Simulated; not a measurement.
# Dy4Pb2Pd4, PBE: a self-consistent calculation at fixed positions

Program: an electronic-structure code (development build), plane waves with its own PAW datasets. The cell is strained, with displaced atoms. It was generated, and needn't be a real material.

## Input

Lengths are in Å, energies in eV and positions fractional. Keys for the starting density, mixing and convergence are left out.

```yaml
crystal:
  lattice:
    - [7.999809, 0.105399, -0.037676]
    - [0.105399, 7.516433, 0.029059]
    - [-0.017778, 0.013712, 3.611347]
  atoms:
    - { symbol: Dy, position: [0.194874, 0.64747, 0.486472] }
    - { symbol: Dy, position: [0.286166, 0.188978, 0.478699] }
    - { symbol: Dy, position: [0.837748, 0.32833, 0.482906] }
    - { symbol: Dy, position: [0.67349, 0.86164, 0.482597] }
    - { symbol: Pb, position: [0.993805, 0.000223, 0.086534] }
    - { symbol: Pb, position: [0.479376, 0.520192, 0.017819] }
    - { symbol: Pd, position: [0.399487, 0.871191, 0.042996] }
    - { symbol: Pd, position: [0.082076, 0.34973, 0.923961] }
    - { symbol: Pd, position: [0.626431, 0.12659, 0.002648] }
    - { symbol: Pd, position: [0.860789, 0.628404, 0.001421] }
kpoints:
  mp_grid: { grid: [3, 3, 5], shift: [0.0, 0.0, 0.0] }
magnetization:
  spin_polarized: false
scf:
  occupations: { method: fermi_dirac }
  lower_state_search: "off"
hamiltonian:
  pseudopotentials: { kind: paw }
  xc: pbe
basis:
  ecutwfc: 420
```

## Result

- Free energy: -94117.1744 eV per cell, -9411.7174 eV per atom (its zero depends on the PAW datasets)
- Energy extrapolated to zero smearing: -94115.6451 eV per cell
- Valence electrons: 180
- k-points at the start of the run: 23
- Spin: not polarised

Electrons near each atom are the smooth valence density's integral over a sphere (radii in Å: Dy 1.40, Pb 1.40, Pd 1.40). The spheres may overlap, only waves up to 11 Å⁻¹ are summed, and the values aren't ionic charges.

| Atom | Electrons |
|---|---|
| Dy 1 | 17.98 |
| Dy 2 | 18.02 |
| Dy 3 | 18.12 |
| Dy 4 | 18.10 |
| Pb 5 | 12.17 |
| Pb 6 | 12.16 |
| Pd 7 | 17.43 |
| Pd 8 | 17.63 |
| Pd 9 | 17.41 |
| Pd 10 | 17.33 |

Long-wave Fourier components of the smooth valence density, as its integral over the cell times exp(-iG·r), in electrons:

| h k l | d, Å | Re | Im |
|---|---|---|---|
| 1 0 0 | 7.997 | 3.39 | 2.33 |
| 0 1 0 | 7.514 | 1.00 | -4.22 |
| 1 1 0 | 5.552 | -24.6 | -6.43 |
| 1 -1 0 | 5.403 | -21.7 | 18.0 |
| 2 0 0 | 3.999 | -13.0 | 2.44 |
| 0 2 0 | 3.757 | -12.7 | -0.63 |
| 0 0 1 | 3.611 | 11.0 | -9.63 |
| 2 1 0 | 3.571 | -4.15 | -10.7 |
| 2 -1 0 | 3.491 | 4.37 | -9.56 |
| 1 2 0 | 3.437 | -16.3 | 6.26 |
| 1 -2 0 | 3.365 | 6.52 | 5.24 |
| 1 0 -1 | 3.303 | -5.14 | 3.14 |
| 1 0 1 | 3.279 | -3.41 | 11.9 |
| 0 1 1 | 3.265 | 7.79 | -5.23 |

This state isn't known to be the ground state.
